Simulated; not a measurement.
# B2Ir3Er, PBE: a self-consistent calculation at fixed positions

Program: an electronic-structure code (development build), plane waves with its own PAW datasets. The cell is a slab in vacuum. It was generated, and needn't be a real material.

## Input

Lengths are in Å, energies in eV and positions fractional. Keys for the starting density, mixing and convergence are left out.

```yaml
crystal:
  lattice:
    - [5.431393, 0.0, 0.0]
    - [-0.009613, -3.055321, 0.0]
    - [0.0, 0.0, 17.610665]
  atoms:
    - { symbol: B, position: [0.925716, 0.930261, 0.123859] }
    - { symbol: B, position: [0.405205, 0.993591, 0.04523] }
    - { symbol: Ir, position: [0.889579, 0.54365, 0.215326] }
    - { symbol: Ir, position: [0.676329, 0.525461, 0.088855] }
    - { symbol: Ir, position: [0.130122, 0.498372, 0.093335] }
    - { symbol: Er, position: [0.402412, 0.994703, 0.223787] }
kpoints:
  mp_grid: { grid: [4, 6, 1], shift: [0.5, 0.0, 0.0] }
magnetization:
  spin_polarized: false
scf:
  occupations: { method: fermi_dirac }
  lower_state_search: "off"
hamiltonian:
  pseudopotentials: { kind: paw }
  xc: pbe
basis:
  ecutwfc: 420
```

## Result

- Free energy: -48200.1651 eV per cell, -8033.3608 eV per atom (its zero depends on the PAW datasets)
- Energy extrapolated to zero smearing: -48199.8385 eV per cell
- Valence electrons: 79
- k-points at the start of the run: 12
- Spin: not polarised

Electrons near each atom are the smooth valence density's integral over a sphere (radii in Å: B 1.15, Ir 1.40, Er 1.40). The spheres may overlap, only waves up to 11 Å⁻¹ are summed, and the values aren't ionic charges.

| Atom | Electrons |
|---|---|
| B 1 | 4.14 |
| B 2 | 2.60 |
| Ir 3 | 16.17 |
| Ir 4 | 16.41 |
| Ir 5 | 16.63 |
| Er 6 | 20.05 |

Long-wave Fourier components of the smooth valence density, as its integral over the cell times exp(-iG·r), in electrons:

| h k l | d, Å | Re | Im |
|---|---|---|---|
| 0 0 1 | 17.611 | 40.2 | -58.6 |
| 0 0 2 | 8.805 | -18.5 | -46.5 |
| 0 0 3 | 5.870 | -22.5 | -3.82 |
| 1 0 0 | 5.431 | -0.74 | 0.50 |
| 1 0 1 | 5.190 | 1.80 | 3.30 |
| 1 0 -1 | 5.190 | 2.55 | 0.31 |
| 1 0 2 | 4.623 | 6.32 | -1.07 |
| 1 0 -2 | 4.623 | 1.77 | 6.03 |
| 0 0 4 | 4.403 | 3.94 | -0.44 |
| 1 0 3 | 3.987 | 1.97 | -8.32 |
| 1 0 -3 | 3.987 | -6.51 | 6.72 |
| 0 0 5 | 3.522 | -0.81 | -22.7 |
| 1 0 4 | 3.420 | -7.47 | -5.85 |
| 1 0 -4 | 3.420 | -10.3 | -2.28 |

This state isn't known to be the ground state.
